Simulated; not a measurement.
# Cu8Ba2S6, a composed functional: a self-consistent calculation at fixed positions

Program: an electronic-structure code (development build), plane waves with its own PAW datasets. The cell is a slab in vacuum. It was generated, and needn't be a real material.

## Input

Lengths are in Å, energies in eV and positions fractional. Keys for the starting density, mixing and convergence are left out.

```yaml
crystal:
  lattice:
    - [7.133304, 0.0, 0.0]
    - [1.072217, 3.752455, 0.0]
    - [0.0, 0.0, 21.433971]
  atoms:
    - { symbol: Cu, position: [0.793569, 0.106671, 0.102838] }
    - { symbol: Cu, position: [0.246202, 0.944173, 0.34993] }
    - { symbol: Cu, position: [0.2244, 0.892797, 0.076854] }
    - { symbol: Cu, position: [0.809745, 0.129625, 0.317287] }
    - { symbol: Ba, position: [0.532463, 0.286646, 0.456996] }
    - { symbol: Ba, position: [0.509573, 0.75715, 0.212208] }
    - { symbol: S, position: [0.884813, 0.068167, 0.215027] }
    - { symbol: S, position: [0.173167, 0.990368, 0.455858] }
    - { symbol: S, position: [0.69675, 0.654955, 0.067457] }
    - { symbol: S, position: [0.326749, 0.369744, 0.306386] }
    - { symbol: S, position: [0.317384, 0.342709, 0.123416] }
    - { symbol: S, position: [0.722496, 0.684662, 0.365574] }
    - { symbol: Cu, position: [0.996792, 0.501966, 0.032833] }
    - { symbol: Cu, position: [0.01677, 0.515476, 0.270146] }
    - { symbol: Cu, position: [0.007668, 0.504152, 0.153829] }
    - { symbol: Cu, position: [0.039983, 0.505541, 0.392998] }
kpoints:
  mp_grid: { grid: [3, 5, 1], shift: [0.5, 0.5, 0.0] }
magnetization:
  spin_polarized: false
scf:
  occupations: { method: fermi_dirac }
  lower_state_search: "off"
hamiltonian:
  pseudopotentials: { kind: paw }
  xc:
    exchange: { pbe: { weight: 1.0, kappa: 0.736, mu: 0.1311 } }
    correlation: lyp
basis:
  ecutwfc: 420
```

## Result

- Free energy: -69719.2729 eV per cell, -4357.4546 eV per atom (its zero depends on the PAW datasets)
- Energy extrapolated to zero smearing: -69719.2234 eV per cell
- Valence electrons: 208
- k-points at the start of the run: 8
- Spin: not polarised

Electrons near each atom are the smooth valence density's integral over a sphere (radii in Å: Cu 1.40, Ba 1.40, S 1.32). The spheres may overlap, only waves up to 11 Å⁻¹ are summed, and the values aren't ionic charges.

| Atom | Electrons |
|---|---|
| Cu 1 | 18.79 |
| Cu 2 | 18.91 |
| Cu 3 | 18.50 |
| Cu 4 | 18.81 |
| Ba 5 | 7.37 |
| Ba 6 | 7.43 |
| S 7 | 5.50 |
| S 8 | 5.30 |
| S 9 | 5.45 |
| S 10 | 5.56 |
| S 11 | 5.46 |
| S 12 | 5.47 |
| Cu 13 | 18.41 |
| Cu 14 | 18.72 |
| Cu 15 | 18.70 |
| Cu 16 | 18.62 |

Long-wave Fourier components of the smooth valence density, as its integral over the cell times exp(-iG·r), in electrons:

| h k l | d, Å | Re | Im |
|---|---|---|---|
| 0 0 1 | 21.434 | 17.2 | -139 |
| 0 0 2 | 10.717 | -7.47 | -2.96 |
| 0 0 3 | 7.145 | 31.1 | -58.0 |
| 1 0 0 | 6.859 | 69.5 | -7.13 |
| 1 0 1 | 6.532 | 16.0 | -38.4 |
| 1 0 -1 | 6.532 | 18.5 | 55.6 |
| 1 0 2 | 5.777 | 5.71 | -13.4 |
| 1 0 -2 | 5.777 | -15.4 | -5.27 |
| 0 0 4 | 5.359 | -35.4 | -45.8 |
| 1 0 3 | 4.948 | 6.37 | -21.6 |
| 1 0 -3 | 4.948 | 31.4 | 9.10 |
| 0 0 5 | 4.287 | -26.4 | -1.86 |
| 1 0 4 | 4.223 | -6.46 | -9.00 |
| 1 0 -4 | 4.223 | -8.95 | 21.4 |

This state isn't known to be the ground state.
